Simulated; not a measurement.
# F6SnCu, r2SCAN +U: a self-consistent calculation at fixed positions

Program: an electronic-structure code (development build), plane waves with its own PAW datasets. The cell matches entry 8103869 of the Crystallography Open Database, at 0.976 times its volume per atom.

## Input

Lengths are in Å, energies in eV and positions fractional. Keys for the starting density, mixing and convergence are left out.

```yaml
crystal:
  lattice:
    - [5.45861744, 0.0, 0.0]
    - [-2.24600831, 4.53847884, 0.0]
    - [-0.22953372, -3.04449602, 4.23468888]
  atoms:
    - { symbol: F, position: [0.748, 0.118, 0.871] }
    - { symbol: F, position: [0.252, 0.882, 0.129] }
    - { symbol: F, position: [0.737, 0.876, 0.266] }
    - { symbol: F, position: [0.263, 0.124, 0.734] }
    - { symbol: Sn, position: [0.5, 0.0, 0.5] }
    - { symbol: Cu, position: [0.0, 0.0, 0.0] }
    - { symbol: F, position: [0.25, 0.497, 0.364] }
    - { symbol: F, position: [0.75, 0.503, 0.636] }
kpoints:
  mp_grid: { grid: [4, 5, 4], shift: [0.5, 0.5, 0.0] }
magnetization:
  spin_polarized: true
scf:
  occupations: { method: methfessel_paxton, width: 0.0644 }
hamiltonian:
  pseudopotentials: { kind: paw }
  xc: r2scan
  hubbard:
    projectors: all-electron-ortho-atomic
    sites: [{ species: Cu, l: d, u_eff: 2.61 }]
basis:
  ecutwfc: 500
```

## Result

- Free energy: -17529.6585 eV per cell, -2191.2073 eV per atom (its zero depends on the PAW datasets)
- Energy extrapolated to zero smearing: -17529.6585 eV per cell
- Valence electrons: 75
- k-points at the start of the run: 40
- Spin: collinear
- Total spin moment of the cell: about 1.0 μB

Electrons near each atom are the smooth valence density's integral over a sphere (radii in Å: F 0.96, Sn 1.40, Cu 1.40). The spheres may overlap, only waves up to 11 Å⁻¹ are summed, and the values aren't ionic charges. The spin moments are the program's own, from other spheres that don't overlap.

| Atom | Electrons | Spin moment, μB |
|---|---|---|
| F 1 | 6.79 | 0.03 |
| F 2 | 6.79 | 0.03 |
| F 3 | 6.79 | 0.00 |
| F 4 | 6.79 | 0.00 |
| Sn 5 | 13.09 | 0.00 |
| Cu 6 | 18.76 | 0.83 |
| F 7 | 6.79 | 0.04 |
| F 8 | 6.79 | 0.04 |

Eigenvalues of the Hubbard occupation matrices (spin up; spin down):

- Cu 6 3d: 0.99 0.99 0.99 0.99 0.99; 0.17 0.99 0.99 1.00 1.00

Long-wave Fourier components of the smooth valence density, as its integral over the cell times exp(-iG·r), in electrons:

| h k l | d, Å | Re | Im |
|---|---|---|---|
| 1 0 0 | 4.592 | 4.86 | 0.00 |
| 0 1 -1 | 4.280 | 5.07 | 0.00 |
| 0 0 1 | 4.235 | 5.28 | 0.00 |
| 1 -1 0 | 4.177 | 5.90 | 0.00 |
| 1 0 -1 | 3.843 | 30.8 | 0.00 |
| 0 1 0 | 3.685 | 30.0 | 0.00 |
| 1 -1 1 | 3.683 | 29.9 | 0.00 |
| 1 1 -1 | 2.770 | 18.0 | 0.00 |
| 2 -1 0 | 2.713 | 15.4 | 0.00 |
| 1 0 1 | 2.686 | 15.9 | 0.00 |
| 0 1 -2 | 2.608 | 8.96 | 0.00 |
| 1 -1 -1 | 2.561 | 5.01 | 0.00 |
| 1 -2 1 | 2.531 | 5.63 | 0.00 |
| 2 0 -1 | 2.394 | 8.23 | 0.00 |

This state isn't known to be the ground state.
